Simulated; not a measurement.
# Rb4, a composed functional: a self-consistent calculation at fixed positions

Program: an electronic-structure code (development build), plane waves with its own PAW datasets. The cell is a known structure type with other elements put in, at an estimated volume. It was generated, and needn't be a real material.

## Input

Lengths are in Å, energies in eV and positions fractional. Keys for the starting density, mixing and convergence are left out.

```yaml
crystal:
  lattice:
    - [2.03474, 3.524271, 0.0]
    - [-2.03474, 3.524271, 0.0]
    - [0.0, 0.0, 13.178368]
  atoms:
    - { symbol: Rb, position: [0.0, 0.0, 0.0] }
    - { symbol: Rb, position: [0.0, 0.0, 0.5] }
    - { symbol: Rb, position: [0.33333, 0.33334, 0.75] }
    - { symbol: Rb, position: [0.66666, 0.66667, 0.25] }
kpoints:
  mp_grid: { grid: [5, 5, 2], shift: [0.0, 0.0, 0.0] }
magnetization:
  spin_polarized: false
scf:
  occupations: { method: cold, width: 0.069 }
  lower_state_search: "off"
hamiltonian:
  pseudopotentials: { kind: paw }
  xc: { exchange: { b88: 0.35, slater: 0.65 }, correlation: lda }
basis:
  ecutwfc: 420
```

## Result

- Free energy: -12893.6085 eV per cell, -3223.4021 eV per atom (its zero depends on the PAW datasets)
- Energy extrapolated to zero smearing: -12893.6102 eV per cell
- Valence electrons: 36
- k-points at the start of the run: 10
- Spin: not polarised

Electrons near each atom are the smooth valence density's integral over a sphere (radii in Å: Rb 1.40). The spheres may overlap, only waves up to 11 Å⁻¹ are summed, and the values aren't ionic charges.

| Atom | Electrons |
|---|---|
| Rb 1 | 7.48 |
| Rb 2 | 7.48 |
| Rb 3 | 7.48 |
| Rb 4 | 7.48 |

Long-wave Fourier components of the smooth valence density, as its integral over the cell times exp(-iG·r), in electrons:

| h k l | d, Å | Re | Im |
|---|---|---|---|
| 1 0 0 | 3.524 | 4.91 | 0.00 |
| 0 1 0 | 3.524 | 4.91 | 0.00 |
| 1 1 0 | 3.524 | 4.91 | 0.00 |
| 1 0 1 | 3.405 | 8.24 | 0.00 |
| 1 0 -1 | 3.405 | -8.24 | 0.00 |
| 0 1 1 | 3.405 | 8.24 | 0.00 |
| 0 1 -1 | 3.405 | -8.24 | 0.00 |
| 1 1 1 | 3.405 | -8.24 | 0.00 |
| 1 1 -1 | 3.405 | 8.24 | 0.00 |
| 0 0 4 | 3.295 | 18.4 | 0.00 |
| 1 0 2 | 3.108 | 13.0 | 0.00 |
| 1 0 -2 | 3.108 | 13.0 | 0.00 |
| 0 1 2 | 3.108 | 13.0 | 0.00 |
| 0 1 -2 | 3.108 | 13.0 | 0.00 |

This state isn't known to be the ground state.
